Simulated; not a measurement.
# LuRu2B2, PBE: a self-consistent calculation at fixed positions

Program: an electronic-structure code (development build), plane waves with its own PAW datasets. The cell is a known structure type with other elements put in, then strained and with its atoms displaced. It was generated, and needn't be a real material.

## Input

Lengths are in Å, energies in eV and positions fractional. Keys for the starting density, mixing and convergence are left out.

```yaml
crystal:
  lattice:
    - [0.004374, 3.848913, -0.007338]
    - [3.853734, 0.004374, 0.02053]
    - [1.905669, 1.935002, -4.345517]
  atoms:
    - { symbol: Lu, position: [0.001392, 0.989323, 0.993219] }
    - { symbol: Ru, position: [0.752003, 0.244148, 0.500829] }
    - { symbol: Ru, position: [0.25347, 0.756893, 0.489113] }
    - { symbol: B, position: [0.275095, 0.302919, 0.432702] }
    - { symbol: B, position: [0.724586, 0.720534, 0.554587] }
kpoints:
  mp_grid: { grid: [5, 5, 4], shift: [0.5, 0.0, 0.0] }
magnetization:
  spin_polarized: false
scf:
  occupations: { method: fermi_dirac, width: 0.0192 }
  lower_state_search: "off"
hamiltonian:
  pseudopotentials: { kind: paw }
  xc: pbe
basis:
  ecutwfc: 420
```

## Result

- Free energy: -26801.1444 eV per cell, -5360.2289 eV per atom (its zero depends on the PAW datasets)
- Energy extrapolated to zero smearing: -26801.1440 eV per cell
- Valence electrons: 63
- k-points at the start of the run: 51
- Spin: not polarised

Electrons near each atom are the smooth valence density's integral over a sphere (radii in Å: Lu 1.40, Ru 1.40, B 1.15). The spheres may overlap, only waves up to 11 Å⁻¹ are summed, and the values aren't ionic charges.

| Atom | Electrons |
|---|---|
| Lu 1 | 23.07 |
| Ru 2 | 16.34 |
| Ru 3 | 16.35 |
| B 4 | 3.88 |
| B 5 | 3.86 |

Long-wave Fourier components of the smooth valence density, as its integral over the cell times exp(-iG·r), in electrons:

| h k l | d, Å | Re | Im |
|---|---|---|---|
| 0 0 1 | 4.352 | -8.38 | -0.07 |
| 0 1 0 | 3.538 | 18.7 | 1.32 |
| 1 0 1 | 3.525 | 17.2 | 0.59 |
| 1 0 0 | 3.515 | 18.1 | -0.16 |
| 0 1 1 | 3.510 | 18.1 | 2.05 |
| 1 1 1 | 2.726 | 0.84 | 1.35 |
| 1 -1 0 | 2.720 | 0.89 | -0.78 |
| 0 1 -1 | 2.330 | 14.2 | 0.27 |
| 1 0 2 | 2.321 | 16.2 | 1.21 |
| 1 -1 1 | 2.317 | 27.3 | -0.42 |
| 1 1 0 | 2.316 | 27.3 | 0.67 |
| 1 0 -1 | 2.312 | 15.6 | -0.79 |
| 0 1 2 | 2.306 | 14.3 | 2.13 |
| 1 1 2 | 2.305 | 27.0 | 2.67 |

This state isn't known to be the ground state.
